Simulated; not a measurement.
# O4Na4Cu4, PBE +U: a self-consistent calculation at fixed positions

Program: an electronic-structure code (development build), plane waves with its own PAW datasets. The cell matches entry 1536949 of the Crystallography Open Database, at 0.998 times its volume per atom. It carries a charge of +1 e.

## Input

Lengths are in Å, energies in eV and positions fractional. Keys for the starting density, mixing and convergence are left out.

```yaml
crystal:
  lattice:
    - [-4.42777777, 4.42777777, 2.33156654]
    - [4.42777777, -4.42777777, 2.33156654]
    - [4.42777777, 4.42777777, -2.33156654]
  atoms:
    - { symbol: O, position: [0.0, 0.2917, 0.2917] }
    - { symbol: O, position: [0.2917, 0.0, 0.2917] }
    - { symbol: O, position: [0.0, 0.7083, 0.7083] }
    - { symbol: O, position: [0.7083, 0.0, 0.7083] }
    - { symbol: Na, position: [0.1736, 0.5, 0.6736] }
    - { symbol: Na, position: [0.5, 0.8264, 0.3264] }
    - { symbol: Na, position: [0.8264, 0.5, 0.3264] }
    - { symbol: Na, position: [0.5, 0.1736, 0.6736] }
    - { symbol: Cu, position: [0.1483, 0.1483, 0.2966], spin: 1.0 }
    - { symbol: Cu, position: [0.1483, 0.8517, 0.0], spin: 1.0 }
    - { symbol: Cu, position: [0.8517, 0.8517, 0.7034], spin: 1.0 }
    - { symbol: Cu, position: [0.8517, 0.1483, 0.0], spin: 1.0 }
kpoints:
  mp_grid: { grid: [4, 4, 3], shift: [0.5, 0.5, 0.5] }
magnetization:
  spin_polarized: true
scf:
  occupations: { method: cold, width: 0.0668 }
hamiltonian:
  pseudopotentials: { kind: paw }
  xc: pbe
  hubbard:
    projectors: all-electron-ortho-atomic
    sites: [{ species: Cu, l: d, u: 7.55, j: 0.68 }]
total_charge: 1
basis:
  ecutwfc: 420
```

## Result

- Free energy: -34719.5201 eV per cell, -2893.2933 eV per atom (its zero depends on the PAW datasets)
- Energy extrapolated to zero smearing: -34719.5217 eV per cell
- Valence electrons: 135
- k-points at the start of the run: 16
- Spin: collinear
- Total spin moment of the cell: about 1.0 μB

Electrons near each atom are the smooth valence density's integral over a sphere (radii in Å: O 0.95, Na 1.40, Cu 1.40). The spheres may overlap, only waves up to 11 Å⁻¹ are summed, and the values aren't ionic charges. The spin moments are the program's own, from other spheres that don't overlap.

| Atom | Electrons | Spin moment, μB |
|---|---|---|
| O 1 | 5.63 | 0.15 |
| O 2 | 5.63 | 0.15 |
| O 3 | 5.63 | 0.15 |
| O 4 | 5.63 | 0.15 |
| Na 5 | 8.38 | 0.00 |
| Na 6 | 8.38 | 0.00 |
| Na 7 | 8.38 | 0.00 |
| Na 8 | 8.38 | 0.00 |
| Cu 9 | 19.14 | 0.09 |
| Cu 10 | 19.13 | 0.09 |
| Cu 11 | 19.14 | 0.09 |
| Cu 12 | 19.13 | 0.09 |

Long-wave Fourier components of the smooth valence density, as the integral over the cell of the density times exp(-iG·r), in electrons:

| h k l | d, Å | Re | Im |
|---|---|---|---|
| 0 0 1 | 6.262 | 4.13 | 0.00 |
| 1 -1 0 | 6.262 | 4.13 | 0.00 |
| 1 -1 1 | 4.428 | -11.2 | 0.00 |
| 1 -1 -1 | 4.428 | -11.2 | 0.00 |
| 0 1 0 | 4.126 | 38.7 | 0.00 |
| 0 1 -1 | 4.126 | 38.7 | 0.00 |
| 1 0 0 | 4.126 | 38.7 | 0.00 |
| 1 0 -1 | 4.126 | 38.7 | 0.00 |
| 0 0 2 | 3.131 | -26.4 | 0.00 |
| 2 -2 0 | 3.131 | -26.4 | 0.00 |
| 0 1 1 | 3.019 | -6.31 | 0.00 |
| 0 1 -2 | 3.019 | -6.30 | 0.00 |
| 1 0 1 | 3.019 | -6.31 | 0.00 |
| 1 0 -2 | 3.019 | -6.30 | 0.00 |

This state isn't known to be the ground state.
